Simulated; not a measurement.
# K2Fe2Cl6, a composed functional: a self-consistent calculation at fixed positions

Program: an electronic-structure code (development build), plane waves with its own PAW datasets. The cell is a known structure type with other elements put in, at an estimated volume. It was generated, and needn't be a real material.

## Input

Lengths are in Å, energies in eV and positions fractional. Keys for the starting density, mixing and convergence are left out.

```yaml
crystal:
  lattice:
    - [6.856868, 0.0, 0.0]
    - [-3.428434, 5.938227, 0.0]
    - [0.0, 0.0, 5.398054]
  atoms:
    - { symbol: K, position: [0.33333, 0.66667, 0.24064] }
    - { symbol: K, position: [0.66667, 0.33333, 0.74064] }
    - { symbol: Fe, position: [0.0, 0.0, 0.99046] }
    - { symbol: Fe, position: [0.0, 0.0, 0.49046] }
    - { symbol: Cl, position: [0.16846, 0.33692, 0.73768] }
    - { symbol: Cl, position: [0.66308, 0.83154, 0.74047] }
    - { symbol: Cl, position: [0.16846, 0.83154, 0.74047] }
    - { symbol: Cl, position: [0.83154, 0.66308, 0.24047] }
    - { symbol: Cl, position: [0.33692, 0.16846, 0.24047] }
    - { symbol: Cl, position: [0.83154, 0.16846, 0.24047] }
kpoints:
  mp_grid: { grid: [2, 2, 2], shift: [0, 0, 0] }
magnetization:
  spin_polarized: false
scf:
  occupations: { method: methfessel_paxton, width: 0.0381 }
hamiltonian:
  pseudopotentials: { kind: paw }
  xc:
    exchange: pbe
    correlation: pbe
    exx: { coeff: 0.355, omega: 0.262 }
basis:
  ecutwfc: 420
```

## Result

The hybrid ran on the mesh above. Its free energy and density were then corrected to a 3×3×4 mesh, by adding the change that a PBE run showed between the two meshes.

- Free energy: -18529.9514 eV per cell, -1852.9951 eV per atom (its zero depends on the PAW datasets)
- Valence electrons: 92
- k-points at the start of the run: 6
- Spin: not polarised

Electrons near each atom are the smooth valence density's integral over a sphere (radii in Å: K 1.40, Fe 1.40, Cl 1.28). The spheres may overlap, only waves up to 11 Å⁻¹ are summed, and the values aren't ionic charges.

| Atom | Electrons |
|---|---|
| K 1 | 7.81 |
| K 2 | 7.81 |
| Fe 3 | 15.48 |
| Fe 4 | 15.49 |
| Cl 5 | 6.29 |
| Cl 6 | 6.29 |
| Cl 7 | 6.29 |
| Cl 8 | 6.29 |
| Cl 9 | 6.29 |
| Cl 10 | 6.29 |

Long-wave Fourier components of the smooth valence density, as the integral over the cell of the density times exp(-iG·r), in electrons:

| h k l | d, Å | Re | Im |
|---|---|---|---|
| 0 1 0 | 5.938 | 26.8 | 0.00 |
| 1 0 0 | 5.938 | 26.8 | 0.00 |
| 1 -1 0 | 5.938 | 26.8 | 0.00 |
| 0 0 1 | 5.398 | -0.10 | -0.01 |
| 0 1 1 | 3.994 | 2.28 | 0.20 |
| 0 1 -1 | 3.994 | -2.19 | 0.19 |
| 1 0 1 | 3.994 | -2.29 | -0.05 |
| 1 0 -1 | 3.994 | 2.20 | -0.05 |
| 1 -1 1 | 3.994 | 2.20 | 0.05 |
| 1 -1 -1 | 3.994 | -2.29 | 0.05 |
| 1 1 0 | 3.428 | 27.0 | 0.00 |
| 1 -2 0 | 3.428 | 27.0 | 0.00 |
| 2 -1 0 | 3.428 | 27.0 | 0.00 |
| 0 2 0 | 2.969 | 7.25 | 0.00 |

This state isn't known to be the ground state. Spin polarisation was switched off, and a magnetic state may lie much lower.
